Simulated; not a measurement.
# V3Ni, PBE +U with spin-orbit coupling: a self-consistent calculation at fixed positions

Program: an electronic-structure code (development build), plane waves with its own PAW datasets. The cell is a known structure type with other elements put in, then strained and with its atoms displaced. It was generated, and needn't be a real material.

## Input

Lengths are in Å, energies in eV and positions fractional. Keys for the starting density, mixing and convergence are left out.

```yaml
crystal:
  lattice:
    - [3.761974, 0.054399, 0.03925]
    - [0.054399, 3.594144, -0.03013]
    - [0.03925, -0.03013, 3.771373]
  atoms:
    - { symbol: V, position: [0.011241, 0.506827, 0.515083] }
    - { symbol: V, position: [0.502226, 0.980869, 0.517986] }
    - { symbol: V, position: [0.491031, 0.511335, 0.997356] }
    - { symbol: Ni, position: [0.007127, 0.007848, 0.005566] }
kpoints:
  mp_grid: { grid: [5, 5, 5], shift: [0.0, 0.5, 0.5] }
magnetization:
  noncollinear: true
  spin_orbit: true
scf:
  occupations: { method: gaussian, width: 0.0196 }
hamiltonian:
  pseudopotentials: { kind: paw_fr }
  xc: pbe
  hubbard:
    projectors: all-electron-ortho-atomic
    sites: [{ species: V, l: d, u_eff: 6.22 }]
basis:
  ecutwfc: 420
```

## Result

- Free energy: -14557.5048 eV per cell, -3639.3762 eV per atom (its zero depends on the PAW datasets)
- Energy extrapolated to zero smearing: -14557.5046 eV per cell
- Valence electrons: 57
- k-points at the start of the run: 63
- Spin: spinor wavefunctions, with every site's spin moment under 0.01 μB

Electrons near each atom are the smooth valence density's integral over a sphere (radii in Å: V 1.40, Ni 1.38). The spheres may overlap, only waves up to 11 Å⁻¹ are summed, and the values aren't ionic charges.

| Atom | Electrons |
|---|---|
| V 1 | 12.53 |
| V 2 | 12.56 |
| V 3 | 12.53 |
| Ni 4 | 18.07 |

Eigenvalues of the Hubbard occupation matrices (spin and orbital together):

- V 1 3d: 0.10 0.10 0.14 0.14 0.15 0.15 0.75 0.75 0.82 0.82
- V 2 3d: 0.11 0.11 0.12 0.12 0.14 0.14 0.78 0.78 0.84 0.84
- V 3 3d: 0.11 0.11 0.13 0.13 0.15 0.15 0.77 0.77 0.81 0.81

Long-wave Fourier components of the smooth valence density, as the integral over the cell of the density times exp(-iG·r), in electrons:

| h k l | d, Å | Re | Im |
|---|---|---|---|
| 0 0 1 | 3.770 | 5.39 | 1.66 |
| 1 0 0 | 3.760 | 5.26 | -1.77 |
| 0 1 0 | 3.593 | 5.27 | 1.49 |
| 1 0 1 | 2.691 | 5.26 | -1.31 |
| 1 1 0 | 2.637 | 5.21 | -1.27 |
| 1 0 -1 | 2.635 | 5.21 | 0.15 |
| 0 1 -1 | 2.623 | 5.43 | -0.87 |
| 0 1 1 | 2.579 | 5.08 | -1.74 |
| 1 -1 0 | 2.560 | 5.21 | 2.20 |
| 1 1 1 | 2.164 | 29.7 | -2.76 |
| 1 1 -1 | 2.159 | 29.7 | 0.40 |
| 1 -1 1 | 2.144 | 29.3 | -1.73 |
| 1 -1 -1 | 2.092 | 28.8 | 1.36 |
| 0 0 2 | 1.885 | 25.5 | -2.71 |

A later search on this cell and these settings reached a lower state, so the state above isn't the ground state.
